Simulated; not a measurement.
# Be2C, PBE: a self-consistent calculation at fixed positions

Program: an electronic-structure code (development build), plane waves with its own PAW datasets. The cell matches entry 9009053 of the Crystallography Open Database, at 0.996 times its volume per atom.

## Input

Lengths are in Å, energies in eV and positions fractional. Keys for the starting density, mixing and convergence are left out.

```yaml
crystal:
  lattice:
    - [0.0, 2.161797, 2.161797]
    - [2.161797, 0.0, 2.161797]
    - [2.161797, 2.161797, 0.0]
  atoms:
    - { symbol: Be, position: [0.25, 0.25, 0.25] }
    - { symbol: Be, position: [0.75, 0.75, 0.75] }
    - { symbol: C, position: [0.0, 0.0, 0.0] }
kpoints:
  mp_grid: { grid: [7, 7, 7], shift: [0.0, 0.0, 0.0] }
magnetization:
  spin_polarized: false
scf:
  occupations: { method: fermi_dirac }
  lower_state_search: "off"
hamiltonian:
  pseudopotentials: { kind: paw }
  xc: pbe
basis:
  ecutwfc: 420
```

## Result

- Free energy: -437.1706 eV per cell, -145.7235 eV per atom (its zero depends on the PAW datasets)
- Energy extrapolated to zero smearing: -437.1705 eV per cell
- Valence electrons: 8
- k-points at the start of the run: 20
- Spin: not polarised

Electrons near each atom are the smooth valence density's integral over a sphere (radii in Å: Be 1.31, C 1.06). The spheres may overlap, only waves up to 11 Å⁻¹ are summed, and the values aren't ionic charges.

| Atom | Electrons |
|---|---|
| Be 1 | 3.17 |
| Be 2 | 3.17 |
| C 3 | 4.18 |

Long-wave Fourier components of the smooth valence density, as its integral over the cell times exp(-iG·r), in electrons:

| h k l | d, Å | Re | Im |
|---|---|---|---|
| 0 0 1 | 2.496 | 2.00 | 0.00 |
| 0 1 0 | 2.496 | 2.00 | 0.00 |
| 1 0 0 | 2.496 | 2.00 | 0.00 |
| 1 1 1 | 2.496 | 2.00 | 0.00 |
| 0 1 1 | 2.162 | 1.15 | 0.00 |
| 1 0 1 | 2.162 | 1.15 | 0.00 |
| 1 1 0 | 2.162 | 1.15 | 0.00 |
| 0 1 -1 | 1.529 | 0.36 | 0.00 |
| 1 0 -1 | 1.529 | 0.36 | 0.00 |
| 1 1 2 | 1.529 | 0.36 | 0.00 |
| 1 2 1 | 1.529 | 0.36 | 0.00 |
| 1 -1 0 | 1.529 | 0.36 | 0.00 |
| 2 1 1 | 1.529 | 0.36 | 0.00 |
| 0 1 2 | 1.304 | 0.15 | 0.00 |

This state isn't known to be the ground state.
